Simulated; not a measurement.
# Ru8Si8Ce4, a composed functional: a self-consistent calculation at fixed positions

Program: an electronic-structure code (development build), plane waves with its own PAW datasets. The cell is disordered. It was generated, and needn't be a real material.

## Input

Lengths are in Å, energies in eV and positions fractional. Keys for the starting density, mixing and convergence are left out.

```yaml
crystal:
  lattice:
    - [5.565094, 1.598821, 1.507125]
    - [-0.93672, 7.594083, -0.171857]
    - [0.453043, 1.590555, 8.19968]
  atoms:
    - { symbol: Ru, position: [0.81503, 0.136717, 0.079134] }
    - { symbol: Ru, position: [0.450531, 0.622407, 0.324497] }
    - { symbol: Ru, position: [0.084309, 0.01375, 0.80178] }
    - { symbol: Ru, position: [0.405727, 0.236366, 0.850728] }
    - { symbol: Ru, position: [0.428494, 0.347647, 0.193467] }
    - { symbol: Ru, position: [0.332655, 0.852056, 0.535115] }
    - { symbol: Ru, position: [0.05185, 0.60762, 0.581873] }
    - { symbol: Ru, position: [0.038119, 0.370427, 0.13341] }
    - { symbol: Si, position: [0.128191, 0.32945, 0.471824] }
    - { symbol: Si, position: [0.872143, 0.902661, 0.411985] }
    - { symbol: Si, position: [0.659512, 0.971707, 0.866989] }
    - { symbol: Si, position: [0.504561, 0.073042, 0.336612] }
    - { symbol: Si, position: [0.689139, 0.798625, 0.675871] }
    - { symbol: Si, position: [0.73794, 0.835628, 0.195456] }
    - { symbol: Si, position: [0.731696, 0.646817, 0.464117] }
    - { symbol: Si, position: [0.009062, 0.065372, 0.537964] }
    - { symbol: Ce, position: [0.73598, 0.605419, 0.965926] }
    - { symbol: Ce, position: [0.236395, 0.887836, 0.111157] }
    - { symbol: Ce, position: [0.296307, 0.614932, 0.834155] }
    - { symbol: Ce, position: [0.661412, 0.30247, 0.479589] }
kpoints:
  mp_grid: { grid: [3, 3, 3], shift: [0.0, 0.0, 0.5] }
magnetization:
  spin_polarized: false
scf:
  occupations: { method: fermi_dirac }
  lower_state_search: "off"
hamiltonian:
  pseudopotentials: { kind: paw }
  xc: { exchange: rpbe, correlation: lda }
basis:
  ecutwfc: 420
```

## Result

- Free energy: -79301.3150 eV per cell, -3965.0657 eV per atom (its zero depends on the PAW datasets)
- Energy extrapolated to zero smearing: -79300.8697 eV per cell
- Valence electrons: 208
- k-points at the start of the run: 14
- Spin: not polarised

Electrons near each atom are the smooth valence density's integral over a sphere (radii in Å: Ru 1.40, Si 1.40, Ce 1.40). The spheres may overlap, only waves up to 11 Å⁻¹ are summed, and the values aren't ionic charges.

| Atom | Electrons |
|---|---|
| Ru 1 | 15.39 |
| Ru 2 | 15.53 |
| Ru 3 | 15.27 |
| Ru 4 | 15.09 |
| Ru 5 | 15.47 |
| Ru 6 | 15.65 |
| Ru 7 | 15.48 |
| Ru 8 | 15.13 |
| Si 9 | 3.78 |
| Si 10 | 4.29 |
| Si 11 | 3.90 |
| Si 12 | 4.23 |
| Si 13 | 4.34 |
| Si 14 | 3.98 |
| Si 15 | 4.22 |
| Si 16 | 4.21 |
| Ce 17 | 9.70 |
| Ce 18 | 9.61 |
| Ce 19 | 9.68 |
| Ce 20 | 9.67 |

Long-wave Fourier components of the smooth valence density, as its integral over the cell times exp(-iG·r), in electrons:

| h k l | d, Å | Re | Im |
|---|---|---|---|
| 0 0 1 | 7.787 | 7.90 | -8.30 |
| 0 1 0 | 7.519 | -6.41 | -3.24 |
| 0 1 1 | 5.759 | -6.30 | -11.6 |
| 1 0 0 | 5.582 | -6.44 | -22.1 |
| 1 0 1 | 5.482 | 18.1 | 21.8 |
| 0 1 -1 | 5.116 | 19.0 | -46.2 |
| 1 1 1 | 4.862 | -7.73 | -3.95 |
| 1 1 0 | 4.706 | 21.5 | 2.03 |
| 1 -1 0 | 4.287 | -1.06 | 0.53 |
| 1 -1 1 | 4.095 | 42.0 | 5.88 |
| 1 0 -1 | 3.956 | -5.41 | -6.70 |
| 0 0 2 | 3.893 | 5.68 | -9.61 |
| 1 0 2 | 3.850 | 15.7 | -13.1 |
| 0 2 0 | 3.760 | -7.61 | -4.99 |

This state isn't known to be the ground state.
